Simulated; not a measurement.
# Pb2RhSeO6, a composed functional: a self-consistent calculation at fixed positions

Program: an electronic-structure code (development build), plane waves with its own PAW datasets. The cell is a known structure type with other elements put in, at an estimated volume. It was generated, and needn't be a real material.

## Input

Lengths are in Å, energies in eV and positions fractional. Keys for the starting density, mixing and convergence are left out.

```yaml
crystal:
  lattice:
    - [-2.8031, 2.8031, 3.962991]
    - [2.8031, -2.8031, 3.962991]
    - [2.8031, 2.8031, -3.962991]
  atoms:
    - { symbol: Pb, position: [0.25, 0.75, 0.5] }
    - { symbol: Pb, position: [0.75, 0.25, 0.5] }
    - { symbol: Rh, position: [0.0, 0.0, 0.0] }
    - { symbol: Se, position: [0.5, 0.5, 0.0] }
    - { symbol: O, position: [0.26145, 0.26145, 0.5229] }
    - { symbol: O, position: [0.26145, 0.73855, 0.0] }
    - { symbol: O, position: [0.73855, 0.73855, 0.4771] }
    - { symbol: O, position: [0.73855, 0.26145, 0.0] }
    - { symbol: O, position: [0.2596, 0.2596, 0.0] }
    - { symbol: O, position: [0.7404, 0.7404, 0.0] }
kpoints:
  mp_grid: { grid: [2, 2, 3], shift: [0, 0, 0] }
magnetization:
  spin_polarized: false
scf:
  occupations: { method: fermi_dirac, width: 0.0308 }
hamiltonian:
  pseudopotentials: { kind: paw }
  xc:
    exchange: pbe
    correlation: pbe
    exx: { coeff: 0.404, omega: 0.162 }
basis:
  ecutwfc: 420
```

## Result

The hybrid ran on the mesh above. Its free energy and density were then corrected to a 4×4×5 mesh, by adding the change that a PBE run showed between the two meshes.

- Free energy: -39095.2845 eV per cell, -3909.5285 eV per atom (its zero depends on the PAW datasets)
- Valence electrons: 97
- k-points at the start of the run: 6
- Spin: not polarised

Electrons near each atom are the smooth valence density's integral over a sphere (radii in Å: Pb 1.40, Rh 1.40, Se 1.40, O 0.95). The spheres may overlap, only waves up to 11 Å⁻¹ are summed, and the values aren't ionic charges.

| Atom | Electrons |
|---|---|
| Pb 1 | 11.70 |
| Pb 2 | 11.70 |
| Rh 3 | 16.38 |
| Se 4 | 16.24 |
| O 5 | 5.74 |
| O 6 | 5.73 |
| O 7 | 5.74 |
| O 8 | 5.73 |
| O 9 | 5.72 |
| O 10 | 5.72 |

Long-wave Fourier components of the smooth valence density, as its integral over the cell times exp(-iG·r), in electrons:

| h k l | d, Å | Re | Im |
|---|---|---|---|
| 0 1 0 | 4.577 | -1.54 | 0.00 |
| 0 1 -1 | 4.577 | -1.53 | 0.00 |
| 1 0 0 | 4.577 | -1.54 | 0.00 |
| 1 0 -1 | 4.577 | -1.53 | 0.00 |
| 1 -1 0 | 3.964 | 16.5 | 0.00 |
| 0 0 1 | 3.964 | 16.4 | 0.00 |
| 1 1 -1 | 3.963 | 16.4 | 0.00 |
| 1 -1 -1 | 2.803 | 25.4 | 0.00 |
| 1 -1 1 | 2.803 | 25.4 | 0.00 |
| 0 2 -1 | 2.803 | 25.4 | 0.00 |
| 1 1 0 | 2.803 | 25.3 | 0.00 |
| 1 1 -2 | 2.803 | 25.3 | 0.00 |
| 2 0 -1 | 2.803 | 25.4 | 0.00 |
| 2 -1 -1 | 2.390 | 0.14 | 0.00 |

This state isn't known to be the ground state.
